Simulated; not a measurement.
# YI2, a composed functional: a self-consistent calculation at fixed positions

Program: an electronic-structure code (development build), plane waves with its own PAW datasets. The system is an isolated atom, molecule or cluster in a periodic box.

## Input

Lengths are in Å, energies in eV and positions fractional. Keys for the starting density, mixing and convergence are left out.

```yaml
crystal:
  lattice:
    - [15.508757, 0.0, 0.0]
    - [0.0, 15.508757, 0.0]
    - [0.0, 0.0, 15.508757]
  atoms:
    - { symbol: "Y", position: [0.5, 0.5, 0.5] }
    - { symbol: I, position: [0.666689789, 0.5, 0.615637794] }
    - { symbol: I, position: [0.333310211, 0.5, 0.615637794] }
kpoints:
  mp_grid: { grid: [1, 1, 1], shift: [0.0, 0.0, 0.0] }
magnetization:
  spin_polarized: false
scf:
  occupations: { method: fermi_dirac }
  lower_state_search: "off"
hamiltonian:
  pseudopotentials: { kind: paw }
  xc: { exchange: { rpw86: 0.7, slater: 0.3 }, correlation: vwn5 }
total_charge: -1
basis:
  ecutwfc: 420
```

## Result

- Free energy: -18971.6431 eV per cell, -6323.8810 eV per atom (its zero depends on the PAW datasets)
- Energy extrapolated to zero smearing: -18971.6173 eV per cell
- Valence electrons: 46
- k-points at the start of the run: 1
- Spin: not polarised

Electrons near each atom are the smooth valence density's integral over a sphere (radii in Å: Y 1.40, I 1.40). The spheres may overlap, only waves up to 11 Å⁻¹ are summed, and the values aren't ionic charges.

| Atom | Electrons |
|---|---|
| Y 1 | 8.61 |
| I 2 | 15.08 |
| I 3 | 15.08 |

Long-wave Fourier components of the smooth valence density, as its integral over the cell times exp(-iG·r), in electrons:

| h k l | d, Å | Re | Im |
|---|---|---|---|
| 0 0 1 | 15.509 | -36.0 | 22.4 |
| 0 1 0 | 15.509 | -44.6 | 0.00 |
| 1 0 0 | 15.509 | -27.6 | 0.00 |
| 0 1 1 | 10.966 | 34.8 | -21.9 |
| 0 1 -1 | 10.966 | 34.8 | 21.9 |
| 1 0 1 | 10.966 | 22.5 | -10.8 |
| 1 0 -1 | 10.966 | 22.5 | 10.8 |
| 1 1 0 | 10.966 | 26.7 | 0.00 |
| 1 -1 0 | 10.966 | 26.7 | 0.00 |
| 1 1 1 | 8.954 | -21.8 | 10.6 |
| 1 1 -1 | 8.954 | -21.8 | -10.6 |
| 1 -1 1 | 8.954 | -21.8 | 10.6 |
| 1 -1 -1 | 8.954 | -21.8 | -10.6 |
| 0 0 2 | 7.754 | 13.0 | -31.2 |

This state isn't known to be the ground state.
